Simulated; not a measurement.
# Sn2S4N4C4, r2SCAN: a self-consistent calculation at fixed positions

Program: an electronic-structure code (development build), plane waves with its own PAW datasets. The cell matches entry 7237580 of the Crystallography Open Database, at 1.040 times its volume per atom.

## Input

Lengths are in Å, energies in eV and positions fractional. Keys for the starting density, mixing and convergence are left out.

```yaml
crystal:
  lattice:
    - [4.943692, 0.0, 0.0]
    - [-0.323156, 5.735238, 0.0]
    - [-1.314052, -1.934293, 10.050664]
  atoms:
    - { symbol: Sn, position: [0.67838, 0.18264, 0.24364] }
    - { symbol: Sn, position: [0.32162, 0.81736, 0.75636] }
    - { symbol: S, position: [0.23741, 0.86145, 0.09592] }
    - { symbol: S, position: [0.76259, 0.13855, 0.90408] }
    - { symbol: S, position: [0.1209, 0.2832, 0.62518] }
    - { symbol: S, position: [0.8791, 0.7168, 0.37482] }
    - { symbol: "N", position: [0.3627, 0.4093, 0.15043] }
    - { symbol: "N", position: [0.6373, 0.5907, 0.84957] }
    - { symbol: "N", position: [0.4208, 0.2229, 0.40715] }
    - { symbol: "N", position: [0.5792, 0.7771, 0.59285] }
    - { symbol: C, position: [0.3161, 0.598, 0.12839] }
    - { symbol: C, position: [0.6839, 0.402, 0.87161] }
    - { symbol: C, position: [0.3003, 0.2494, 0.49937] }
    - { symbol: C, position: [0.6997, 0.7506, 0.50063] }
kpoints:
  mp_grid: { grid: [4, 3, 2], shift: [0.0, 0.5, 0.0] }
magnetization:
  spin_polarized: false
scf:
  occupations: { method: fermi_dirac }
  lower_state_search: "off"
hamiltonian:
  pseudopotentials: { kind: paw }
  xc: r2scan
basis:
  ecutwfc: 500
```

## Result

- Free energy: -18244.4597 eV per cell, -1303.1757 eV per atom (its zero depends on the PAW datasets)
- Energy extrapolated to zero smearing: -18244.4597 eV per cell
- Valence electrons: 88
- k-points at the start of the run: 14
- Spin: not polarised

Electrons near each atom are the smooth valence density's integral over a sphere (radii in Å: Sn 1.40, S 1.32, N 1.02, C 1.06). The spheres may overlap, only waves up to 11 Å⁻¹ are summed, and the values aren't ionic charges.

| Atom | Electrons |
|---|---|
| Sn 1 | 11.98 |
| Sn 2 | 11.98 |
| S 3 | 5.59 |
| S 4 | 5.59 |
| S 5 | 5.59 |
| S 6 | 5.59 |
| N 7 | 5.34 |
| N 8 | 5.34 |
| N 9 | 5.36 |
| N 10 | 5.36 |
| C 11 | 4.77 |
| C 12 | 4.77 |
| C 13 | 4.77 |
| C 14 | 4.77 |

Long-wave Fourier components of the smooth valence density, as its integral over the cell times exp(-iG·r), in electrons:

| h k l | d, Å | Re | Im |
|---|---|---|---|
| 0 0 1 | 10.051 | -2.42 | 0.00 |
| 0 1 0 | 5.632 | 2.20 | 0.00 |
| 0 1 -1 | 5.364 | 13.5 | 0.00 |
| 0 0 2 | 5.025 | -12.0 | 0.00 |
| 1 0 0 | 4.887 | -20.1 | 0.00 |
| 1 0 -1 | 4.659 | -7.95 | 0.00 |
| 0 1 1 | 4.559 | -18.4 | 0.00 |
| 1 0 1 | 4.172 | 5.71 | 0.00 |
| 0 1 -2 | 4.160 | -6.58 | 0.00 |
| 1 -1 0 | 3.849 | -6.30 | 0.00 |
| 1 0 -2 | 3.778 | 22.7 | 0.00 |
| 1 -1 1 | 3.617 | -16.2 | 0.00 |
| 1 1 -1 | 3.608 | -4.44 | 0.00 |
| 1 -1 -1 | 3.572 | -4.97 | 0.00 |

This state isn't known to be the ground state.
